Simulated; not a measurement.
# Mg4La2, HSE06: a self-consistent calculation at fixed positions

Program: an electronic-structure code (development build), plane waves with its own PAW datasets. The cell is a known structure type with other elements put in, then strained and with its atoms displaced. It was generated, and needn't be a real material.

## Input

Lengths are in Å, energies in eV and positions fractional. Keys for the starting density, mixing and convergence are left out.

```yaml
crystal:
  lattice:
    - [-0.008742, 4.147357, 4.239898]
    - [4.128209, 0.049722, 4.181435]
    - [4.215645, 4.17633, -0.037714]
  atoms:
    - { symbol: Mg, position: [0.633238, 0.659445, 0.576743] }
    - { symbol: Mg, position: [0.096543, 0.680603, 0.627624] }
    - { symbol: Mg, position: [0.549256, 0.724232, 0.128654] }
    - { symbol: Mg, position: [0.638225, 0.120348, 0.652106] }
    - { symbol: La, position: [0.036144, 0.99932, 0.039193] }
    - { symbol: La, position: [0.304742, 0.227021, 0.223003] }
kpoints:
  mp_grid: { grid: [2, 2, 2], shift: [0, 0, 0] }
magnetization:
  spin_polarized: false
scf:
  occupations: { method: fermi_dirac }
hamiltonian:
  pseudopotentials: { kind: paw }
  xc: hse06
basis:
  ecutwfc: 420
```

## Result

The hybrid ran on the mesh above. Its free energy and density were then corrected to a 4×4×4 mesh, by adding the change that a PBE run showed between the two meshes.

- Free energy: -20204.0208 eV per cell, -3367.3368 eV per atom (its zero depends on the PAW datasets)
- Valence electrons: 62
- k-points at the start of the run: 8
- Spin: not polarised

Electrons near each atom are the smooth valence density's integral over a sphere (radii in Å: Mg 1.40, La 1.40). The spheres may overlap, only waves up to 11 Å⁻¹ are summed, and the values aren't ionic charges.

| Atom | Electrons |
|---|---|
| Mg 1 | 9.06 |
| Mg 2 | 9.08 |
| Mg 3 | 9.27 |
| Mg 4 | 9.12 |
| La 5 | 8.30 |
| La 6 | 8.31 |

Long-wave Fourier components of the smooth valence density, as its integral over the cell times exp(-iG·r), in electrons:

| h k l | d, Å | Re | Im |
|---|---|---|---|
| 0 0 1 | 4.886 | -4.33 | 2.00 |
| 1 0 0 | 4.840 | -7.83 | 2.23 |
| 1 1 1 | 4.829 | -8.89 | -4.13 |
| 0 1 0 | 4.752 | 4.80 | 10.5 |
| 1 1 0 | 4.229 | -1.59 | 0.09 |
| 0 1 1 | 4.175 | 4.04 | -4.65 |
| 1 0 1 | 4.136 | -5.54 | -2.19 |
| 1 0 -1 | 3.006 | 7.84 | -8.49 |
| 1 1 2 | 2.967 | 6.50 | -7.08 |
| 2 1 1 | 2.965 | 5.82 | -3.62 |
| 0 1 -1 | 2.949 | 7.43 | -2.38 |
| 1 2 1 | 2.937 | 4.20 | -7.28 |
| 1 -1 0 | 2.911 | 3.90 | 2.10 |
| 1 1 -1 | 2.559 | 13.5 | -10.8 |

This state isn't known to be the ground state.
